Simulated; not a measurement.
# SmFe5, PBE: a self-consistent calculation at fixed positions

Program: an electronic-structure code (development build), plane waves with its own PAW datasets. The cell matches entry 1522578 of the Crystallography Open Database, at 0.999 times its volume per atom.

## Input

Lengths are in Å, energies in eV and positions fractional. Keys for the starting density, mixing and convergence are left out.

```yaml
crystal:
  lattice:
    - [4.957754, 0.0, 0.0]
    - [-2.478877, 4.293545, 0.0]
    - [0.0, 0.0, 4.148121]
  atoms:
    - { symbol: Sm, position: [0.0, 0.0, 0.0] }
    - { symbol: Fe, position: [0.3333, 0.6667, 0.0] }
    - { symbol: Fe, position: [0.6666, 0.3333, 0.0] }
    - { symbol: Fe, position: [0.5, 0.0, 0.5] }
    - { symbol: Fe, position: [0.5, 0.5, 0.5] }
    - { symbol: Fe, position: [0.0, 0.5, 0.5] }
kpoints:
  mp_grid: { grid: [4, 4, 4], shift: [0.0, 0.0, 0.0] }
magnetization:
  spin_polarized: false
scf:
  occupations: { method: fermi_dirac }
  lower_state_search: "off"
hamiltonian:
  pseudopotentials: { kind: paw }
  xc: pbe
basis:
  ecutwfc: 420
```

## Result

- Free energy: -30641.0914 eV per cell, -5106.8486 eV per atom (its zero depends on the PAW datasets)
- Energy extrapolated to zero smearing: -30640.5926 eV per cell
- Valence electrons: 96
- k-points at the start of the run: 21
- Spin: not polarised

Electrons near each atom are the smooth valence density's integral over a sphere (radii in Å: Sm 1.40, Fe 1.40). The spheres may overlap, only waves up to 11 Å⁻¹ are summed, and the values aren't ionic charges.

| Atom | Electrons |
|---|---|
| Sm 1 | 13.79 |
| Fe 2 | 15.84 |
| Fe 3 | 15.84 |
| Fe 4 | 15.90 |
| Fe 5 | 15.90 |
| Fe 6 | 15.90 |

Long-wave Fourier components of the smooth valence density, as its integral over the cell times exp(-iG·r), in electrons:

| h k l | d, Å | Re | Im |
|---|---|---|---|
| 0 1 0 | 4.293 | -15.4 | 0.00 |
| 1 0 0 | 4.293 | -15.4 | 0.00 |
| 1 -1 0 | 4.293 | -15.4 | 0.00 |
| 0 0 1 | 4.148 | -2.03 | 0.00 |
| 0 1 1 | 2.983 | 8.57 | 0.00 |
| 0 1 -1 | 2.983 | 8.57 | 0.00 |
| 1 0 1 | 2.983 | 8.57 | 0.00 |
| 1 0 -1 | 2.983 | 8.57 | 0.00 |
| 1 -1 1 | 2.983 | 8.57 | 0.00 |
| 1 -1 -1 | 2.983 | 8.57 | 0.00 |
| 1 1 0 | 2.479 | 17.0 | 0.01 |
| 1 -2 0 | 2.479 | 17.0 | 0.01 |
| 2 -1 0 | 2.479 | 17.0 | 0.01 |
| 0 2 0 | 2.147 | 23.5 | 0.00 |

This state isn't known to be the ground state.
